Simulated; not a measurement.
# Au2Br6KCs, a composed functional: a self-consistent calculation at fixed positions

Program: an electronic-structure code (development build), plane waves with its own PAW datasets. The cell is a crystal's, with a point defect. It was generated, and needn't be a real material.

## Input

Lengths are in Å, energies in eV and positions fractional. Keys for the starting density, mixing and convergence are left out.

```yaml
crystal:
  lattice:
    - [0.01459, 7.602599, 0.027056]
    - [7.598376, 0.01459, -0.070146]
    - [3.857597, 3.78888, -5.603296]
  atoms:
    - { symbol: Au, position: [0.040811, 0.017868, 0.961529] }
    - { symbol: Au, position: [0.539943, 0.472244, 0.970859] }
    - { symbol: Br, position: [0.234071, 0.233458, 0.957738] }
    - { symbol: Br, position: [0.197386, 0.757946, 0.994395] }
    - { symbol: Br, position: [0.74846, 0.734078, 0.004831] }
    - { symbol: Br, position: [0.814708, 0.209205, 0.995207] }
    - { symbol: Br, position: [0.632475, 0.708201, 0.640916] }
    - { symbol: Br, position: [0.27788, 0.309428, 0.432327] }
    - { symbol: K, position: [0.78472, 0.235467, 0.488441] }
    - { symbol: Cs, position: [0.228263, 0.730014, 0.499269] }
kpoints:
  mp_grid: { grid: [2, 2, 2], shift: [0, 0, 0] }
magnetization:
  spin_polarized: false
scf:
  occupations: { method: fermi_dirac }
hamiltonian:
  pseudopotentials: { kind: paw }
  xc: { exchange: pbe, correlation: pbe, exx: { coeff: 0.162 } }
basis:
  ecutwfc: 420
```

## Result

The hybrid ran on the mesh above. Its free energy and density were then corrected to a 3×3×3 mesh, by adding the change that a PBE run showed between the two meshes.

- Free energy: -50220.3013 eV per cell, -5022.0301 eV per atom (its zero depends on the PAW datasets)
- Valence electrons: 98
- k-points at the start of the run: 8
- Spin: not polarised

Electrons near each atom are the smooth valence density's integral over a sphere (radii in Å: Au 1.40, Br 1.40, K 1.40, Cs 1.40). The spheres may overlap, only waves up to 11 Å⁻¹ are summed, and the values aren't ionic charges.

| Atom | Electrons |
|---|---|
| Au 1 | 18.33 |
| Au 2 | 18.30 |
| Br 3 | 6.39 |
| Br 4 | 6.29 |
| Br 5 | 6.05 |
| Br 6 | 6.33 |
| Br 7 | 6.98 |
| Br 8 | 6.12 |
| K 9 | 7.77 |
| Cs 10 | 6.68 |

Long-wave Fourier components of the smooth valence density, as its integral over the cell times exp(-iG·r), in electrons:

| h k l | d, Å | Re | Im |
|---|---|---|---|
| 0 1 1 | 6.335 | 0.24 | -1.17 |
| 1 0 0 | 6.304 | 2.23 | -0.98 |
| 1 0 1 | 6.263 | 2.01 | 0.44 |
| 0 1 0 | 6.228 | -1.94 | -5.06 |
| 0 0 1 | 5.581 | 31.4 | 9.88 |
| 1 1 1 | 5.385 | 29.9 | -3.39 |
| 1 -1 0 | 5.363 | 29.2 | -2.52 |
| 1 -1 -1 | 3.902 | 30.5 | -18.8 |
| 1 1 2 | 3.891 | 31.4 | 6.62 |
| 1 1 0 | 3.860 | 31.2 | -7.78 |
| 1 -1 1 | 3.833 | 31.3 | -2.80 |
| 2 0 1 | 3.801 | 30.0 | -7.88 |
| 0 2 1 | 3.799 | 28.2 | 2.87 |
| 0 1 2 | 3.366 | 9.69 | -5.90 |

This state isn't known to be the ground state.
